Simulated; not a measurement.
# EuIrIn4Ge2, PBE: a self-consistent calculation at fixed positions

Program: an electronic-structure code (development build), plane waves with its own PAW datasets. The cell is a crystal's, with a point defect. It was generated, and needn't be a real material.

## Input

Lengths are in Å, energies in eV and positions fractional. Keys for the starting density, mixing and convergence are left out.

```yaml
crystal:
  lattice:
    - [4.683541, -0.004621, -0.007231]
    - [-0.004621, 4.742462, -0.033551]
    - [-0.014257, -0.06615, 9.371894]
  atoms:
    - { symbol: Eu, position: [0.98391, 0.004313, 0.494732] }
    - { symbol: Ir, position: [0.003779, 0.993497, 0.000745] }
    - { symbol: In, position: [0.994991, 0.491012, 0.171466] }
    - { symbol: In, position: [0.508075, 0.991002, 0.169454] }
    - { symbol: Ge, position: [0.985455, 0.492909, 0.826248] }
    - { symbol: In, position: [0.482774, 0.004725, 0.836777] }
    - { symbol: In, position: [0.504064, 0.502906, 0.357037] }
    - { symbol: Ge, position: [0.494148, 0.493118, 0.642488] }
kpoints:
  mp_grid: { grid: [4, 4, 2], shift: [0.5, 0.0, 0.5] }
magnetization:
  spin_polarized: true
scf:
  occupations: { method: fermi_dirac }
hamiltonian:
  pseudopotentials: { kind: paw }
  xc: pbe
basis:
  ecutwfc: 420
```

## Result

- Free energy: -51684.4470 eV per cell, -6460.5559 eV per atom (its zero depends on the PAW datasets)
- Energy extrapolated to zero smearing: -51684.3868 eV per cell
- Valence electrons: 114
- k-points at the start of the run: 16
- Spin: collinear
- Total spin moment of the cell: about 6.9 μB

Electrons near each atom are the smooth valence density's integral over a sphere (radii in Å: Eu 1.40, Ir 1.40, In 1.40, Ge 1.40). The spheres may overlap, only waves up to 11 Å⁻¹ are summed, and the values aren't ionic charges. The spin moments are the program's own, from other spheres that don't overlap.

| Atom | Electrons | Spin moment, μB |
|---|---|---|
| Eu 1 | 14.72 | 6.87 |
| Ir 2 | 15.82 | -0.02 |
| In 3 | 11.47 | -0.01 |
| In 4 | 11.46 | -0.01 |
| Ge 5 | 12.59 | 0.00 |
| In 6 | 11.39 | 0.00 |
| In 7 | 11.60 | -0.01 |
| Ge 8 | 12.78 | -0.01 |

Long-wave Fourier components of the smooth valence density, as its integral over the cell times exp(-iG·r), in electrons:

| h k l | d, Å | Re | Im |
|---|---|---|---|
| 0 0 1 | 9.371 | 8.51 | 1.22 |
| 0 1 0 | 4.742 | 3.03 | -0.95 |
| 0 0 2 | 4.686 | -0.64 | 0.65 |
| 1 0 0 | 4.684 | 6.20 | 1.61 |
| 0 1 -1 | 4.255 | 12.5 | 4.26 |
| 0 1 1 | 4.207 | 14.8 | -2.89 |
| 1 0 -1 | 4.195 | 12.8 | -1.07 |
| 1 0 1 | 4.184 | 15.2 | -1.19 |
| 0 1 -2 | 3.357 | 27.9 | -0.79 |
| 1 -1 0 | 3.336 | 5.09 | 0.00 |
| 1 1 0 | 3.329 | 5.13 | -1.38 |
| 1 0 -2 | 3.318 | 23.2 | -3.39 |
| 0 1 2 | 3.310 | 27.7 | 1.98 |
| 1 0 2 | 3.307 | 23.0 | 4.07 |

This state isn't known to be the ground state.
